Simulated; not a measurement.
# H4Ag2Sb2, a composed functional: a self-consistent calculation at fixed positions

Program: an electronic-structure code (development build), plane waves with its own PAW datasets. The cell is a known structure type with other elements put in, at an estimated volume. It was generated, and needn't be a real material.

## Input

Lengths are in Å, energies in eV and positions fractional. Keys for the starting density, mixing and convergence are left out.

```yaml
crystal:
  lattice:
    - [4.119325, 3.503554, 0.0]
    - [4.119325, -3.503554, 0.0]
    - [0.0, 0.0, -5.118568]
  atoms:
    - { symbol: H, position: [0.6752, 0.9706, 0.75] }
    - { symbol: H, position: [0.3248, 0.0294, 0.25] }
    - { symbol: H, position: [0.9706, 0.6752, 0.25] }
    - { symbol: H, position: [0.0294, 0.3248, 0.75] }
    - { symbol: Ag, position: [0.5, 0.5, 0.0] }
    - { symbol: Ag, position: [0.5, 0.5, 0.5] }
    - { symbol: Sb, position: [0.2127, 0.7873, 0.75] }
    - { symbol: Sb, position: [0.7873, 0.2127, 0.25] }
kpoints:
  mp_grid: { grid: [4, 4, 4], shift: [0.0, 0.0, 0.0] }
magnetization:
  spin_polarized: false
scf:
  occupations: { method: fermi_dirac }
  lower_state_search: "off"
hamiltonian:
  pseudopotentials: { kind: paw }
  xc: { exchange: { rpw86: 0.59, slater: 0.41 }, correlation: pbe }
basis:
  ecutwfc: 420
```

## Result

- Free energy: -27993.9765 eV per cell, -3499.2471 eV per atom (its zero depends on the PAW datasets)
- Energy extrapolated to zero smearing: -27993.9172 eV per cell
- Valence electrons: 72
- k-points at the start of the run: 21
- Spin: not polarised

Electrons near each atom are the smooth valence density's integral over a sphere (radii in Å: H 0.66, Ag 1.40, Sb 1.40). The spheres may overlap, only waves up to 11 Å⁻¹ are summed, and the values aren't ionic charges.

| Atom | Electrons |
|---|---|
| H 1 | 0.46 |
| H 2 | 0.46 |
| H 3 | 0.46 |
| H 4 | 0.46 |
| Ag 5 | 18.43 |
| Ag 6 | 18.43 |
| Sb 7 | 13.10 |
| Sb 8 | 13.10 |

Long-wave Fourier components of the smooth valence density, as its integral over the cell times exp(-iG·r), in electrons:

| h k l | d, Å | Re | Im |
|---|---|---|---|
| 0 1 0 | 5.338 | -26.3 | 0.00 |
| 1 0 0 | 5.338 | -26.3 | 0.00 |
| 1 1 0 | 4.119 | 49.9 | 0.00 |
| 0 1 1 | 3.694 | -18.8 | 0.00 |
| 0 1 -1 | 3.694 | 18.8 | 0.00 |
| 1 0 1 | 3.694 | 18.8 | 0.00 |
| 1 0 -1 | 3.694 | -18.8 | 0.00 |
| 1 -1 0 | 3.504 | 9.46 | 0.00 |
| 1 -1 1 | 2.891 | 5.30 | 0.00 |
| 1 -1 -1 | 2.891 | -5.30 | 0.00 |
| 0 2 0 | 2.669 | 9.12 | 0.00 |
| 2 0 0 | 2.669 | 9.12 | 0.00 |
| 0 0 2 | 2.559 | 4.66 | 0.00 |
| 1 2 0 | 2.557 | -19.7 | 0.00 |

This state isn't known to be the ground state.
